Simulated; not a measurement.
# Cs2Ni2Br6, PBE: a self-consistent calculation at fixed positions

Program: an electronic-structure code (development build), plane waves with its own PAW datasets. The cell is a known structure type with other elements put in, then strained and with its atoms displaced. It was generated, and needn't be a real material.

## Input

Lengths are in Å, energies in eV and positions fractional. Keys for the starting density, mixing and convergence are left out.

```yaml
crystal:
  lattice:
    - [7.738213, 0.096342, -0.266515]
    - [-3.785672, 6.675209, 0.26255]
    - [-0.223273, 0.125071, 6.183217]
  atoms:
    - { symbol: Cs, position: [0.305568, 0.590721, 0.762363] }
    - { symbol: Cs, position: [0.652904, 0.316301, 0.26726] }
    - { symbol: Ni, position: [0.01588, 0.044488, 0.97528] }
    - { symbol: Ni, position: [0.984986, 0.971104, 0.58655] }
    - { symbol: Br, position: [0.151306, 0.312637, 0.175456] }
    - { symbol: Br, position: [0.833439, 0.154802, 0.71982] }
    - { symbol: Br, position: [0.692279, 0.861898, 0.251165] }
    - { symbol: Br, position: [0.781861, 0.676652, 0.778849] }
    - { symbol: Br, position: [0.154375, 0.83934, 0.227273] }
    - { symbol: Br, position: [0.305838, 0.146028, 0.731459] }
kpoints:
  mp_grid: { grid: [3, 3, 3], shift: [0.5, 0.5, 0.0] }
magnetization:
  spin_polarized: false
scf:
  occupations: { method: fermi_dirac }
  lower_state_search: "off"
hamiltonian:
  pseudopotentials: { kind: paw }
  xc: pbe
basis:
  ecutwfc: 420
```

## Result

- Free energy: -39727.5345 eV per cell, -3972.7535 eV per atom (its zero depends on the PAW datasets)
- Energy extrapolated to zero smearing: -39727.3399 eV per cell
- Valence electrons: 96
- k-points at the start of the run: 14
- Spin: not polarised

Electrons near each atom are the smooth valence density's integral over a sphere (radii in Å: Cs 1.40, Ni 1.38, Br 1.40). The spheres may overlap, only waves up to 11 Å⁻¹ are summed, and the values aren't ionic charges.

| Atom | Electrons |
|---|---|
| Cs 1 | 6.71 |
| Cs 2 | 6.69 |
| Ni 3 | 17.52 |
| Ni 4 | 17.47 |
| Br 5 | 6.19 |
| Br 6 | 6.11 |
| Br 7 | 6.00 |
| Br 8 | 6.10 |
| Br 9 | 6.01 |
| Br 10 | 6.13 |

Long-wave Fourier components of the smooth valence density, as the integral over the cell of the density times exp(-iG·r), in electrons:

| h k l | d, Å | Re | Im |
|---|---|---|---|
| 1 0 0 | 6.774 | 33.9 | 0.23 |
| 0 1 0 | 6.718 | 33.0 | -4.29 |
| 1 -1 0 | 6.618 | 37.0 | 3.87 |
| 0 0 1 | 6.168 | 4.68 | 11.5 |
| 1 -1 -1 | 4.707 | 7.21 | -8.55 |
| 1 0 -1 | 4.659 | 2.11 | -15.5 |
| 0 1 1 | 4.639 | -1.58 | 1.90 |
| 1 0 1 | 4.468 | 5.46 | 4.44 |
| 0 1 -1 | 4.454 | 1.15 | -12.7 |
| 1 -1 1 | 4.340 | 0.42 | 18.4 |
| 1 1 0 | 3.920 | 28.5 | 0.70 |
| 2 -1 0 | 3.861 | 29.6 | 3.15 |
| 1 -2 0 | 3.829 | 27.3 | -1.66 |
| 2 0 0 | 3.387 | 11.2 | -3.47 |

This state isn't known to be the ground state. Spin polarisation was switched off, and a magnetic state may lie much lower.
